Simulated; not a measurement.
# Cu2Cr4O8, a composed functional: a self-consistent calculation at fixed positions

Program: an electronic-structure code (development build), plane waves with its own PAW datasets. The cell matches entry 2006190 of the Crystallography Open Database, at 0.965 times its volume per atom.

## Input

Lengths are in Å, energies in eV and positions fractional. Keys for the starting density, mixing and convergence are left out.

```yaml
crystal:
  lattice:
    - [-2.98162649, 2.98162649, 3.84867543]
    - [2.98162649, -2.98162649, 3.84867543]
    - [2.98162649, 2.98162649, -3.84867543]
  atoms:
    - { symbol: Cu, position: [0.125, 0.875, 0.25] }
    - { symbol: Cu, position: [0.875, 0.125, 0.75] }
    - { symbol: Cr, position: [0.0, 0.5, 0.5] }
    - { symbol: Cr, position: [0.5, 0.5, 0.5] }
    - { symbol: Cr, position: [0.5, 0.5, 0.0] }
    - { symbol: Cr, position: [0.5, 0.0, 0.0] }
    - { symbol: O, position: [0.7152, 0.248, 0.4672] }
    - { symbol: O, position: [0.248, 0.2808, 0.5328] }
    - { symbol: O, position: [0.2808, 0.248, 0.0328] }
    - { symbol: O, position: [0.248, 0.7152, 0.9672] }
    - { symbol: O, position: [0.2848, 0.752, 0.5328] }
    - { symbol: O, position: [0.752, 0.2848, 0.0328] }
    - { symbol: O, position: [0.7192, 0.752, 0.9672] }
    - { symbol: O, position: [0.752, 0.7192, 0.4672] }
kpoints:
  mp_grid: { grid: [4, 4, 4], shift: [0.0, 0.0, 0.0] }
magnetization:
  spin_polarized: false
scf:
  occupations: { method: fermi_dirac }
  lower_state_search: "off"
hamiltonian:
  pseudopotentials: { kind: paw }
  xc: { exchange: r2scan, correlation: pbesol }
basis:
  ecutwfc: 500
```

## Result

- Free energy: -31377.5652 eV per cell, -2241.2547 eV per atom (its zero depends on the PAW datasets)
- Energy extrapolated to zero smearing: -31377.2710 eV per cell
- Valence electrons: 142
- k-points at the start of the run: 13
- Spin: not polarised

Electrons near each atom are the smooth valence density's integral over a sphere (radii in Å: Cu 1.40, Cr 1.40, O 0.95). The spheres may overlap, only waves up to 11 Å⁻¹ are summed, and the values aren't ionic charges.

| Atom | Electrons |
|---|---|
| Cu 1 | 19.08 |
| Cu 2 | 19.08 |
| Cr 3 | 14.31 |
| Cr 4 | 14.31 |
| Cr 5 | 14.31 |
| Cr 6 | 14.31 |
| O 7 | 5.81 |
| O 8 | 5.81 |
| O 9 | 5.81 |
| O 10 | 5.81 |
| O 11 | 5.81 |
| O 12 | 5.81 |
| O 13 | 5.81 |
| O 14 | 5.81 |

Long-wave Fourier components of the smooth valence density, as its integral over the cell times exp(-iG·r), in electrons:

| h k l | d, Å | Re | Im |
|---|---|---|---|
| 0 1 0 | 4.714 | -3.38 | 0.00 |
| 0 1 -1 | 4.714 | 3.38 | 0.00 |
| 1 0 0 | 4.714 | -3.38 | 0.00 |
| 1 0 -1 | 4.714 | -3.38 | 0.00 |
| 1 -1 1 | 2.982 | -30.5 | 0.00 |
| 1 -1 -1 | 2.982 | 30.5 | 0.00 |
| 0 2 -1 | 2.843 | -28.2 | 0.00 |
| 1 1 0 | 2.843 | 28.2 | 0.00 |
| 1 1 -2 | 2.843 | -28.2 | 0.00 |
| 2 0 -1 | 2.843 | 28.2 | 0.00 |
| 0 1 1 | 2.520 | 31.8 | 0.00 |
| 0 1 -2 | 2.520 | -31.8 | 0.00 |
| 1 0 1 | 2.520 | -31.8 | 0.00 |
| 1 0 -2 | 2.520 | -31.8 | 0.00 |

This state isn't known to be the ground state.
